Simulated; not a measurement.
# Hf2Co2, PBEsol with spin-orbit coupling: a self-consistent calculation at fixed positions

Program: an electronic-structure code (development build), plane waves with its own PAW datasets. The cell is strained, with displaced atoms. It was generated, and needn't be a real material.

## Input

Lengths are in Å, energies in eV and positions fractional. Keys for the starting density, mixing and convergence are left out.

```yaml
crystal:
  lattice:
    - [6.47115, -0.003832, 0.258386]
    - [-0.001916, 3.182581, -0.014227]
    - [0.129193, -0.014227, 3.264015]
  atoms:
    - { symbol: Hf, position: [0.24978, 0.454091, 0.440895] }
    - { symbol: Hf, position: [0.747642, 0.502733, 0.541864] }
    - { symbol: Co, position: [0.006798, 0.99629, 0.013389], spin: 3, spin_axis: [0.03955, -0.00436, 0.99921] }
    - { symbol: Co, position: [0.521246, 0.045935, 0.97312], spin: 3, spin_axis: [0.03955, -0.00436, 0.99921] }
kpoints:
  mp_grid: { grid: [3, 6, 6], shift: [0.0, 0.0, 0.0] }
magnetization:
  noncollinear: true
  spin_orbit: true
scf:
  occupations: { method: cold, width: 0.0179 }
hamiltonian:
  pseudopotentials: { kind: paw_fr }
  xc: pbesol
basis:
  ecutwfc: 420
```

## Result

- Free energy: -41419.9222 eV per cell, -10354.9806 eV per atom (its zero depends on the PAW datasets)
- Energy extrapolated to zero smearing: -41419.9222 eV per cell
- Valence electrons: 86
- k-points at the start of the run: 108
- Spin: spinor wavefunctions, with every site's spin moment under 0.01 μB

Electrons near each atom are the smooth valence density's integral over a sphere (radii in Å: Hf 1.40, Co 1.39). The spheres may overlap, only waves up to 11 Å⁻¹ are summed, and the values aren't ionic charges.

| Atom | Electrons |
|---|---|
| Hf 1 | 23.99 |
| Hf 2 | 24.06 |
| Co 3 | 16.71 |
| Co 4 | 16.83 |

Long-wave Fourier components of the smooth valence density, as its integral over the cell times exp(-iG·r), in electrons:

| h k l | d, Å | Re | Im |
|---|---|---|---|
| 1 0 0 | 6.456 | -0.19 | 1.44 |
| 0 0 1 | 3.256 | -8.58 | -0.76 |
| 2 0 0 | 3.228 | -10.7 | -5.22 |
| 0 1 0 | 3.183 | -9.83 | -8.28 |
| 1 0 1 | 3.005 | -10.7 | -2.76 |
| 1 -1 0 | 2.855 | 5.41 | -3.43 |
| 1 1 0 | 2.854 | -3.75 | 4.11 |
| 1 0 -1 | 2.819 | 11.1 | 3.68 |
| 2 0 1 | 2.389 | 49.4 | -0.99 |
| 0 1 -1 | 2.286 | 47.5 | -1.33 |
| 2 -1 0 | 2.267 | 48.1 | -4.17 |
| 0 1 1 | 2.266 | 45.2 | 2.74 |
| 2 1 0 | 2.265 | 46.5 | -2.10 |
| 2 0 -1 | 2.207 | 45.1 | -5.36 |

This state isn't known to be the ground state.
